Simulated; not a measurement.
# SnK2Cl6, PBE: a self-consistent calculation at fixed positions

Program: an electronic-structure code (development build), plane waves with its own PAW datasets. The cell is disordered. It was generated, and needn't be a real material.

## Input

Lengths are in Å, energies in eV and positions fractional. Keys for the starting density, mixing and convergence are left out.

```yaml
crystal:
  lattice:
    - [7.531261, -0.164523, 0.243019]
    - [-1.143482, 7.030794, 0.007388]
    - [0.184321, -0.174604, 5.043625]
  atoms:
    - { symbol: Sn, position: [0.982124, 0.927127, 0.417603] }
    - { symbol: K, position: [0.129425, 0.635077, 0.879047] }
    - { symbol: K, position: [0.343785, 0.179039, 0.986368] }
    - { symbol: Cl, position: [0.730096, 0.034149, 0.073601] }
    - { symbol: Cl, position: [0.018343, 0.333192, 0.37682] }
    - { symbol: Cl, position: [0.604207, 0.578411, 0.736211] }
    - { symbol: Cl, position: [0.737682, 0.42028, 0.158176] }
    - { symbol: Cl, position: [0.577236, 0.923063, 0.565656] }
    - { symbol: Cl, position: [0.472301, 0.61562, 0.261139] }
kpoints:
  mp_grid: { grid: [3, 3, 4], shift: [0.0, 0.5, 0.5] }
magnetization:
  spin_polarized: false
scf:
  occupations: { method: fermi_dirac }
  lower_state_search: "off"
hamiltonian:
  pseudopotentials: { kind: paw }
  xc: pbe
basis:
  ecutwfc: 420
```

## Result

- Free energy: -15579.7633 eV per cell, -1731.0848 eV per atom (its zero depends on the PAW datasets)
- Energy extrapolated to zero smearing: -15579.6367 eV per cell
- Valence electrons: 74
- k-points at the start of the run: 18
- Spin: not polarised

Electrons near each atom are the smooth valence density's integral over a sphere (radii in Å: Sn 1.40, K 1.40, Cl 1.28). The spheres may overlap, only waves up to 11 Å⁻¹ are summed, and the values aren't ionic charges.

| Atom | Electrons |
|---|---|
| Sn 1 | 11.88 |
| K 2 | 7.80 |
| K 3 | 7.80 |
| Cl 4 | 6.09 |
| Cl 5 | 6.14 |
| Cl 6 | 6.04 |
| Cl 7 | 6.06 |
| Cl 8 | 6.11 |
| Cl 9 | 6.09 |

Long-wave Fourier components of the smooth valence density, as its integral over the cell times exp(-iG·r), in electrons:

| h k l | d, Å | Re | Im |
|---|---|---|---|
| 1 0 0 | 7.396 | 1.46 | 6.82 |
| 0 1 0 | 7.002 | 2.01 | 4.43 |
| 1 -1 0 | 5.614 | 6.60 | 3.71 |
| 0 0 1 | 5.036 | 0.47 | -8.83 |
| 1 1 0 | 4.682 | 4.57 | 2.43 |
| 1 0 1 | 4.291 | -3.50 | -10.4 |
| 0 1 -1 | 4.141 | -1.78 | -4.88 |
| 1 0 -1 | 4.045 | -13.5 | 1.53 |
| 0 1 1 | 4.037 | -13.4 | -10.3 |
| 1 -1 1 | 3.886 | -5.11 | -11.9 |
| 2 0 0 | 3.698 | 10.1 | -7.56 |
| 1 -1 -1 | 3.625 | -11.2 | -2.94 |
| 2 -1 0 | 3.544 | -6.19 | -1.99 |
| 0 2 0 | 3.501 | 10.4 | -1.52 |

This state isn't known to be the ground state.
